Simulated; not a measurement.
# O, PBE: a self-consistent calculation at fixed positions

Program: an electronic-structure code (development build), plane waves with its own PAW datasets. The system is an isolated atom, molecule or cluster in a periodic box.

## Input

Lengths are in Å, energies in eV and positions fractional. Keys for the starting density, mixing and convergence are left out.

```yaml
crystal:
  lattice:
    - [11.268724, 0.0, 0.0]
    - [0.0, 10.994882, 0.0]
    - [0.0, 0.0, 10.965763]
  atoms:
    - { symbol: O, position: [0.5, 0.5, 0.5], spin: 2.0 }
kpoints:
  mp_grid: { grid: [1, 1, 1], shift: [0.0, 0.0, 0.0] }
magnetization:
  spin_polarized: true
scf:
  occupations: { method: fermi_dirac }
hamiltonian:
  pseudopotentials: { kind: paw }
  xc: pbe
basis:
  ecutwfc: 420
```

## Result

- Free energy: -561.8447 eV per cell, -561.8447 eV per atom (its zero depends on the PAW datasets)
- Energy extrapolated to zero smearing: -561.8405 eV per cell
- Valence electrons: 6
- k-points at the start of the run: 1 (the crystal's symmetry wasn't imposed)
- Spin: collinear
- Total spin moment of the cell: about 2.0 μB

Electrons near each atom are the smooth valence density's integral over a sphere (radii in Å: O 0.95). The spheres may overlap, only waves up to 11 Å⁻¹ are summed, and the values aren't ionic charges. The spin moments are the program's own, from other spheres that don't overlap.

| Atom | Electrons | Spin moment, μB |
|---|---|---|
| O 1 | 5.02 | 2.00 |

Long-wave Fourier components of the smooth valence density, as its integral over the cell times exp(-iG·r), in electrons:

| h k l | d, Å | Re | Im |
|---|---|---|---|
| 1 0 0 | 11.269 | -5.82 | 0.00 |
| 0 1 0 | 10.995 | -5.84 | 0.00 |
| 0 0 1 | 10.966 | -5.83 | 0.00 |
| 1 1 0 | 7.870 | 5.64 | 0.00 |
| 1 -1 0 | 7.870 | 5.69 | 0.00 |
| 1 0 1 | 7.859 | 5.64 | 0.00 |
| 1 0 -1 | 7.859 | 5.69 | 0.00 |
| 0 1 1 | 7.764 | 5.67 | 0.00 |
| 0 1 -1 | 7.764 | 5.69 | 0.00 |
| 1 1 1 | 6.394 | -5.45 | 0.00 |
| 1 1 -1 | 6.394 | -5.52 | 0.00 |
| 1 -1 1 | 6.394 | -5.52 | 0.00 |
| 1 -1 -1 | 6.394 | -5.55 | 0.00 |
| 2 0 0 | 5.634 | 5.33 | 0.00 |

This state isn't known to be the ground state.
